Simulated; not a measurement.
# Ge2Cd2Ba, a composed functional: a self-consistent calculation at fixed positions

Program: an electronic-structure code (development build), plane waves with its own PAW datasets. The cell is strained, with displaced atoms. It was generated, and needn't be a real material.

## Input

Lengths are in Å, energies in eV and positions fractional. Keys for the starting density, mixing and convergence are left out.

```yaml
crystal:
  lattice:
    - [-0.131639, 4.746008, 0.010064]
    - [4.898929, -0.131639, -0.099774]
    - [2.505644, 2.294879, -5.771202]
  atoms:
    - { symbol: Ge, position: [0.387704, 0.379686, 0.213339] }
    - { symbol: Ge, position: [0.640273, 0.634789, 0.748326] }
    - { symbol: Cd, position: [0.731431, 0.27189, 0.500855] }
    - { symbol: Cd, position: [0.237605, 0.733352, 0.518095] }
    - { symbol: Ba, position: [0.028406, 0.996539, 0.998838] }
kpoints:
  mp_grid: { grid: [4, 4, 3], shift: [0.0, 0.0, 0.0] }
magnetization:
  spin_polarized: false
scf:
  occupations: { method: fermi_dirac }
  lower_state_search: "off"
hamiltonian:
  pseudopotentials: { kind: paw }
  xc: { exchange: { slater: 0.44, rpw86: 0.56 }, correlation: pbesol }
basis:
  ecutwfc: 420
```

## Result

- Free energy: -30837.9389 eV per cell, -6167.5878 eV per atom (its zero depends on the PAW datasets)
- Energy extrapolated to zero smearing: -30837.9070 eV per cell
- Valence electrons: 78
- k-points at the start of the run: 26
- Spin: not polarised

Electrons near each atom are the smooth valence density's integral over a sphere (radii in Å: Ge 1.40, Cd 1.40, Ba 1.40). The spheres may overlap, only waves up to 11 Å⁻¹ are summed, and the values aren't ionic charges.

| Atom | Electrons |
|---|---|
| Ge 1 | 12.80 |
| Ge 2 | 12.90 |
| Cd 3 | 18.74 |
| Cd 4 | 18.76 |
| Ba 5 | 7.35 |

Long-wave Fourier components of the smooth valence density, as its integral over the cell times exp(-iG·r), in electrons:

| h k l | d, Å | Re | Im |
|---|---|---|---|
| 0 0 1 | 5.723 | -25.5 | 2.45 |
| 0 1 1 | 4.566 | -10.3 | -1.38 |
| 0 1 0 | 4.431 | -14.3 | 0.92 |
| 1 0 0 | 4.384 | -11.2 | 0.33 |
| 1 0 1 | 4.376 | -10.1 | -1.48 |
| 1 -1 0 | 3.500 | -3.84 | -5.08 |
| 1 1 1 | 3.315 | -4.52 | -1.46 |
| 0 1 2 | 3.070 | 13.3 | 2.16 |
| 1 -1 -1 | 3.029 | 32.2 | 3.57 |
| 1 0 -1 | 2.976 | 14.3 | -3.28 |
| 1 0 2 | 2.969 | 9.96 | 1.08 |
| 0 1 -1 | 2.949 | 20.0 | -1.76 |
| 1 -1 1 | 2.945 | 31.1 | 0.95 |
| 1 1 2 | 2.902 | 34.0 | -0.94 |

This state isn't known to be the ground state.
